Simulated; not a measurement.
# Sr3PtCu2O4Cl4, a composed functional: a self-consistent calculation at fixed positions

Program: an electronic-structure code (development build), plane waves with its own PAW datasets. The cell is a crystal's, with a point defect. It was generated, and needn't be a real material.

## Input

Lengths are in Å, energies in eV and positions fractional. Keys for the starting density, mixing and convergence are left out.

```yaml
crystal:
  lattice:
    - [0.016946, 7.777377, -0.02665]
    - [3.890451, 0.008473, 0.023563]
    - [1.894699, -1.913931, -7.643271]
  atoms:
    - { symbol: Sr, position: [0.303397, 0.398177, 0.215521] }
    - { symbol: Sr, position: [0.807857, 0.383724, 0.215673] }
    - { symbol: Pt, position: [0.194543, 0.601974, 0.787687] }
    - { symbol: Sr, position: [0.694245, 0.599858, 0.787194] }
    - { symbol: Cu, position: [0.002724, 0.00117, 0.998581] }
    - { symbol: Cu, position: [0.506788, 0.005452, 0.000583] }
    - { symbol: O, position: [0.254353, 0.993312, 0.002998] }
    - { symbol: O, position: [0.753899, 0.996333, 7.8e-05] }
    - { symbol: O, position: [0.003025, 0.504464, 0.998664] }
    - { symbol: O, position: [0.497907, 0.502426, 0.001084] }
    - { symbol: Cl, position: [0.908527, 0.18253, 0.632869] }
    - { symbol: Cl, position: [0.414362, 0.177742, 0.631647] }
    - { symbol: Cl, position: [0.590018, 0.813397, 0.366174] }
    - { symbol: Cl, position: [0.085668, 0.815863, 0.363842] }
kpoints:
  mp_grid: { grid: [3, 5, 3], shift: [0.0, 0.0, 0.5] }
magnetization:
  spin_polarized: false
scf:
  occupations: { method: fermi_dirac, width: 0.0466 }
  lower_state_search: "off"
hamiltonian:
  pseudopotentials: { kind: paw }
  xc:
    exchange: { pbe: { weight: 1.0, kappa: 0.637, mu: 0.2429 } }
    correlation: lda
basis:
  ecutwfc: 420
```

## Result

- Free energy: -43476.8421 eV per cell, -3105.4887 eV per atom (its zero depends on the PAW datasets)
- Energy extrapolated to zero smearing: -43476.7742 eV per cell
- Valence electrons: 138
- k-points at the start of the run: 23
- Spin: not polarised

Electrons near each atom are the smooth valence density's integral over a sphere (radii in Å: Sr 1.40, Pt 1.40, Cu 1.40, O 0.95, Cl 1.28). The spheres may overlap, only waves up to 11 Å⁻¹ are summed, and the values aren't ionic charges.

| Atom | Electrons |
|---|---|
| Sr 1 | 8.14 |
| Sr 2 | 8.14 |
| Pt 3 | 16.46 |
| Sr 4 | 8.14 |
| Cu 5 | 19.13 |
| Cu 6 | 19.12 |
| O 7 | 5.65 |
| O 8 | 5.75 |
| O 9 | 5.69 |
| O 10 | 5.69 |
| Cl 11 | 6.25 |
| Cl 12 | 6.26 |
| Cl 13 | 6.32 |
| Cl 14 | 6.31 |

Long-wave Fourier components of the smooth valence density, as its integral over the cell times exp(-iG·r), in electrons:

| h k l | d, Å | Re | Im |
|---|---|---|---|
| 0 0 1 | 7.661 | 51.8 | 7.52 |
| 1 0 0 | 7.551 | 2.88 | -6.91 |
| 1 0 -1 | 6.167 | -6.12 | -4.19 |
| 1 0 1 | 4.830 | 7.37 | 0.84 |
| 0 0 2 | 3.831 | 22.4 | 3.51 |
| 1 0 -2 | 3.804 | -5.28 | 4.49 |
| 0 1 0 | 3.781 | 14.9 | 3.75 |
| 2 0 0 | 3.775 | 16.3 | -5.89 |
| 2 0 -1 | 3.763 | 13.8 | 2.39 |
| 0 1 1 | 3.760 | 15.4 | -4.72 |
| 1 1 0 | 3.466 | 2.47 | 7.70 |
| 1 -1 -1 | 3.446 | 1.69 | 6.53 |
| 1 -1 0 | 3.302 | -6.00 | 4.14 |
| 1 1 1 | 3.291 | -5.26 | 4.26 |

This state isn't known to be the ground state.
